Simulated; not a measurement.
# MnRh2Sn, r2SCAN +U: a self-consistent calculation at fixed positions

Program: an electronic-structure code (development build), plane waves with its own PAW datasets. The cell is a slab in vacuum. It was generated, and needn't be a real material.

## Input

Lengths are in Å, energies in eV and positions fractional. Keys for the starting density, mixing and convergence are left out.

```yaml
crystal:
  lattice:
    - [4.360723, 0.0, 0.0]
    - [-2.061509, -3.965634, 0.0]
    - [0.0, 0.0, 19.58823595]
  atoms:
    - { symbol: Mn, position: [0.714139, 0.284638, 0.56606608], spin: 4.5 }
    - { symbol: Rh, position: [0.73647, 0.364872, 0.43393392], spin: 1.0 }
    - { symbol: Rh, position: [0.098308, 0.047474, 0.52370681], spin: 1.0 }
    - { symbol: Sn, position: [0.42219, 0.642034, 0.49394546] }
kpoints:
  mp_grid: { grid: [5, 5, 1], shift: [0.5, 0.0, 0.0] }
magnetization:
  spin_polarized: true
scf:
  occupations: { method: gaussian, width: 0.1545 }
hamiltonian:
  pseudopotentials: { kind: paw }
  xc: r2scan
  hubbard:
    projectors: all-electron-ortho-atomic
    sites: [{ species: Mn, l: d, u_eff: 1.56 }]
efield:
  axis: 3
  dipole_correction: true
basis:
  ecutwfc: 500
```

## Result

- Free energy: -22770.0873 eV per cell, -5692.5218 eV per atom (its zero depends on the PAW datasets)
- Energy extrapolated to zero smearing: -22770.0768 eV per cell
- Valence electrons: 63
- k-points at the start of the run: 13
- Spin: collinear
- Total spin moment of the cell: about 5.1 μB

Electrons near each atom are the smooth valence density's integral over a sphere (radii in Å: Mn 1.40, Rh 1.40, Sn 1.40). The spheres may overlap, only waves up to 11 Å⁻¹ are summed, and the values aren't ionic charges. The spin moments are the program's own, from other spheres that don't overlap.

| Atom | Electrons | Spin moment, μB |
|---|---|---|
| Mn 1 | 14.07 | 4.22 |
| Rh 2 | 16.06 | 0.43 |
| Rh 3 | 16.40 | 0.12 |
| Sn 4 | 12.47 | -0.02 |

Eigenvalues of the Hubbard occupation matrices (spin up; spin down):

- Mn 1 3d: 0.98 0.98 0.99 0.99 1.00; 0.05 0.06 0.08 0.10 0.13

Long-wave Fourier components of the smooth valence density, as its integral over the cell times exp(-iG·r), in electrons:

| h k l | d, Å | Re | Im |
|---|---|---|---|
| 0 0 1 | 19.588 | -59.3 | 1.17 |
| 0 0 2 | 9.794 | 49.3 | -2.38 |
| 0 0 3 | 6.529 | -35.3 | 3.63 |
| 0 0 4 | 4.897 | 20.4 | -4.85 |
| 0 1 0 | 3.966 | -4.88 | -17.3 |
| 0 0 5 | 3.918 | -7.40 | 5.87 |
| 0 1 1 | 3.887 | 5.67 | 19.8 |
| 0 1 -1 | 3.887 | 2.43 | 10.9 |
| 1 0 0 | 3.869 | -1.91 | 12.0 |
| 1 0 1 | 3.796 | 3.13 | -8.73 |
| 1 0 -1 | 3.796 | 0.25 | -11.2 |
| 1 -1 0 | 3.772 | -5.19 | -8.48 |
| 1 -1 1 | 3.704 | 3.01 | 8.21 |
| 1 -1 -1 | 3.704 | 4.47 | 6.24 |

This state isn't known to be the ground state.
